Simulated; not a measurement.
# Sn3NiSr, a composed functional: a self-consistent calculation at fixed positions

Program: an electronic-structure code (development build), plane waves with its own PAW datasets. The cell matches entry 1523462 of the Crystallography Open Database, at 1.042 times its volume per atom.

## Input

Lengths are in Å, energies in eV and positions fractional. Keys for the starting density, mixing and convergence are left out.

```yaml
crystal:
  lattice:
    - [0.0, 4.805258, 0.0]
    - [4.805258, 0.0, 0.0]
    - [2.402629, 2.402629, -5.514896]
  atoms:
    - { symbol: Sn, position: [0.75, 0.25, 0.5] }
    - { symbol: Sn, position: [0.25, 0.75, 0.5] }
    - { symbol: Sn, position: [0.429, 0.429, 0.142] }
    - { symbol: Ni, position: [0.659, 0.659, 0.682], spin: 2.0 }
    - { symbol: Sr, position: [0.0, 0.0, 0.0] }
kpoints:
  mp_grid: { grid: [2, 2, 2], shift: [0, 0, 0] }
magnetization:
  spin_polarized: true
scf:
  occupations: { method: fermi_dirac }
hamiltonian:
  pseudopotentials: { kind: paw }
  xc: { preset: r2scan0, exx: 0.31 }
basis:
  ecutwfc: 500
```

## Result

The hybrid ran on the mesh above. Its free energy and density were then corrected to a 4×4×3 mesh, by adding the change that an r2SCAN run showed between the two meshes.

- Free energy: -27513.9907 eV per cell, -5502.7981 eV per atom (its zero depends on the PAW datasets)
- Valence electrons: 70
- k-points at the start of the run: 4
- Spin: collinear
- Total spin moment of the cell: about 0.8 μB

Electrons near each atom are the smooth valence density's integral over a sphere (radii in Å: Sn 1.40, Ni 1.38, Sr 1.40). The spheres may overlap, only waves up to 11 Å⁻¹ are summed, and the values aren't ionic charges. The spin moments are the program's own, from other spheres that don't overlap.

| Atom | Electrons | Spin moment, μB |
|---|---|---|
| Sn 1 | 12.24 | 0.06 |
| Sn 2 | 12.24 | 0.06 |
| Sn 3 | 12.29 | 0.05 |
| Ni 4 | 17.76 | 0.03 |
| Sr 5 | 7.97 | 0.01 |

Long-wave Fourier components of the smooth valence density, as its integral over the cell times exp(-iG·r), in electrons:

| h k l | d, Å | Re | Im |
|---|---|---|---|
| 0 0 1 | 5.515 | -15.2 | 5.97 |
| 0 1 0 | 4.405 | -11.6 | 8.75 |
| 0 1 1 | 4.405 | -11.6 | -8.75 |
| 1 0 0 | 4.405 | -11.6 | 8.75 |
| 1 0 1 | 4.405 | -11.6 | -8.75 |
| 1 1 1 | 3.398 | 10.6 | 0.00 |
| 1 -1 0 | 3.398 | 10.6 | 0.00 |
| 0 1 2 | 2.920 | 16.0 | 5.82 |
| 0 1 -1 | 2.920 | 16.0 | -5.82 |
| 1 0 2 | 2.920 | 16.0 | 5.82 |
| 1 0 -1 | 2.920 | 16.0 | -5.82 |
| 1 1 0 | 2.893 | 19.5 | -6.13 |
| 1 1 2 | 2.893 | 19.5 | 6.13 |
| 1 -1 1 | 2.893 | 19.5 | 6.13 |

This state isn't known to be the ground state.
